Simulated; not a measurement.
# Cr8Hf4, a composed functional: a self-consistent calculation at fixed positions

Program: an electronic-structure code (development build), plane waves with its own PAW datasets. The cell is a known structure type with other elements put in, at an estimated volume. It was generated, and needn't be a real material.

## Input

Lengths are in Å, energies in eV and positions fractional. Keys for the starting density, mixing and convergence are left out.

```yaml
crystal:
  lattice:
    - [2.606494, 4.514579, 0.0]
    - [-2.606494, 4.514579, 0.0]
    - [0.0, 0.0, 8.45297]
  atoms:
    - { symbol: Cr, position: [0.829, 0.829, 0.25] }
    - { symbol: Cr, position: [0.171, 0.658, 0.75] }
    - { symbol: Cr, position: [0.342, 0.829, 0.25] }
    - { symbol: Cr, position: [0.171, 0.171, 0.75] }
    - { symbol: Cr, position: [0.829, 0.342, 0.25] }
    - { symbol: Cr, position: [0.658, 0.171, 0.75] }
    - { symbol: Hf, position: [0.3333, 0.3334, 0.057] }
    - { symbol: Hf, position: [0.6666, 0.6667, 0.557] }
    - { symbol: Hf, position: [0.3333, 0.3334, 0.443] }
    - { symbol: Hf, position: [0.6667, 0.6667, 0.943] }
    - { symbol: Cr, position: [0.0, 0.0, 0.0] }
    - { symbol: Cr, position: [0.0, 0.0, 0.5] }
kpoints:
  mp_grid: { grid: [4, 4, 2], shift: [0.0, 0.0, 0.0] }
magnetization:
  spin_polarized: false
scf:
  occupations: { method: fermi_dirac }
  lower_state_search: "off"
hamiltonian:
  pseudopotentials: { kind: paw }
  xc: { exchange: r2scan, correlation: pbe }
basis:
  ecutwfc: 500
```

## Result

- Free energy: -89978.2651 eV per cell, -7498.1888 eV per atom (its zero depends on the PAW datasets)
- Energy extrapolated to zero smearing: -89978.1381 eV per cell
- Valence electrons: 216
- k-points at the start of the run: 14
- Spin: not polarised

Electrons near each atom are the smooth valence density's integral over a sphere (radii in Å: Cr 1.40, Hf 1.40). The spheres may overlap, only waves up to 11 Å⁻¹ are summed, and the values aren't ionic charges.

| Atom | Electrons |
|---|---|
| Cr 1 | 13.47 |
| Cr 2 | 13.47 |
| Cr 3 | 13.47 |
| Cr 4 | 13.47 |
| Cr 5 | 13.47 |
| Cr 6 | 13.47 |
| Hf 7 | 23.87 |
| Hf 8 | 23.87 |
| Hf 9 | 23.87 |
| Hf 10 | 23.87 |
| Cr 11 | 13.45 |
| Cr 12 | 13.45 |

Long-wave Fourier components of the smooth valence density, as its integral over the cell times exp(-iG·r), in electrons:

| h k l | d, Å | Re | Im |
|---|---|---|---|
| 0 1 0 | 4.515 | -10.2 | 0.01 |
| 1 0 0 | 4.515 | -10.2 | -0.01 |
| 1 1 0 | 4.515 | -10.2 | 0.01 |
| 0 0 2 | 4.226 | 17.7 | 0.00 |
| 0 1 1 | 3.982 | -4.36 | 0.01 |
| 0 1 -1 | 3.982 | 4.36 | -0.01 |
| 1 0 1 | 3.982 | -4.36 | 0.00 |
| 1 0 -1 | 3.982 | 4.38 | 0.01 |
| 1 1 1 | 3.982 | 4.36 | 0.00 |
| 1 1 -1 | 3.982 | -4.38 | 0.01 |
| 0 1 2 | 3.085 | -15.3 | 0.01 |
| 0 1 -2 | 3.085 | -15.3 | 0.01 |
| 1 0 2 | 3.085 | -15.3 | 0.00 |
| 1 0 -2 | 3.085 | -15.3 | -0.01 |

This state isn't known to be the ground state.
